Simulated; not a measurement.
# Be2Rb2F8Pb, PBE: a self-consistent calculation at fixed positions

Program: an electronic-structure code (development build), plane waves with its own PAW datasets. The cell is a known structure type with other elements put in, then strained and with its atoms displaced. It was generated, and needn't be a real material.

## Input

Lengths are in Å, energies in eV and positions fractional. Keys for the starting density, mixing and convergence are left out.

```yaml
crystal:
  lattice:
    - [5.614541, 0.028924, -0.020152]
    - [-2.782222, 4.887283, 0.046841]
    - [-2.824164, 1.67263, 6.961425]
  atoms:
    - { symbol: Be, position: [0.438339, 0.60174, 0.249573] }
    - { symbol: Be, position: [0.600352, 0.410584, 0.784478] }
    - { symbol: Rb, position: [0.210391, 0.792597, 0.615432] }
    - { symbol: Rb, position: [0.774687, 0.205002, 0.390323] }
    - { symbol: F, position: [0.350591, 0.677163, 0.994461] }
    - { symbol: F, position: [0.677195, 0.336738, 0.006519] }
    - { symbol: Pb, position: [0.009359, 0.017356, 0.000752] }
    - { symbol: F, position: [0.25071, 0.7125, 0.280669] }
    - { symbol: F, position: [0.288885, 0.254291, 0.293675] }
    - { symbol: F, position: [0.729113, 0.755, 0.269286] }
    - { symbol: F, position: [0.706246, 0.274797, 0.707199] }
    - { symbol: F, position: [0.268797, 0.299036, 0.706617] }
    - { symbol: F, position: [0.695971, 0.764087, 0.687627] }
kpoints:
  mp_grid: { grid: [4, 4, 3], shift: [0.5, 0.0, 0.5] }
magnetization:
  spin_polarized: false
scf:
  occupations: { method: fermi_dirac, width: 0.025 }
  lower_state_search: "off"
hamiltonian:
  pseudopotentials: { kind: paw }
  xc: pbe
basis:
  ecutwfc: 420
```

## Result

- Free energy: -25108.4680 eV per cell, -1931.4206 eV per atom (its zero depends on the PAW datasets)
- Energy extrapolated to zero smearing: -25108.4680 eV per cell
- Valence electrons: 92
- k-points at the start of the run: 24
- Spin: not polarised

Electrons near each atom are the smooth valence density's integral over a sphere (radii in Å: Be 1.31, Rb 1.40, F 0.96, Pb 1.40). The spheres may overlap, only waves up to 11 Å⁻¹ are summed, and the values aren't ionic charges.

| Atom | Electrons |
|---|---|
| Be 1 | 5.38 |
| Be 2 | 5.19 |
| Rb 3 | 7.51 |
| Rb 4 | 7.51 |
| F 5 | 6.70 |
| F 6 | 6.75 |
| Pb 7 | 11.61 |
| F 8 | 6.75 |
| F 9 | 6.73 |
| F 10 | 6.81 |
| F 11 | 6.77 |
| F 12 | 6.75 |
| F 13 | 6.72 |

Long-wave Fourier components of the smooth valence density, as its integral over the cell times exp(-iG·r), in electrons:

| h k l | d, Å | Re | Im |
|---|---|---|---|
| 0 0 1 | 6.938 | 4.23 | -0.44 |
| 1 0 0 | 4.765 | -2.80 | -0.18 |
| 0 1 0 | 4.755 | 1.87 | -0.56 |
| 1 -1 -1 | 4.738 | 3.41 | 0.71 |
| 0 1 1 | 4.460 | 7.17 | -1.02 |
| 1 0 -1 | 4.426 | 7.29 | 1.35 |
| 1 -1 0 | 4.373 | 6.07 | 2.68 |
| 1 -1 -2 | 3.573 | -4.77 | 0.96 |
| 1 0 1 | 3.567 | -1.83 | -1.70 |
| 0 1 -1 | 3.541 | -4.19 | 0.81 |
| 0 0 2 | 3.469 | -9.96 | -3.51 |
| 0 1 2 | 3.197 | 12.4 | -0.93 |
| 1 0 -2 | 3.169 | 8.97 | 0.22 |
| 1 -1 1 | 3.138 | 8.17 | -0.18 |

This state isn't known to be the ground state.
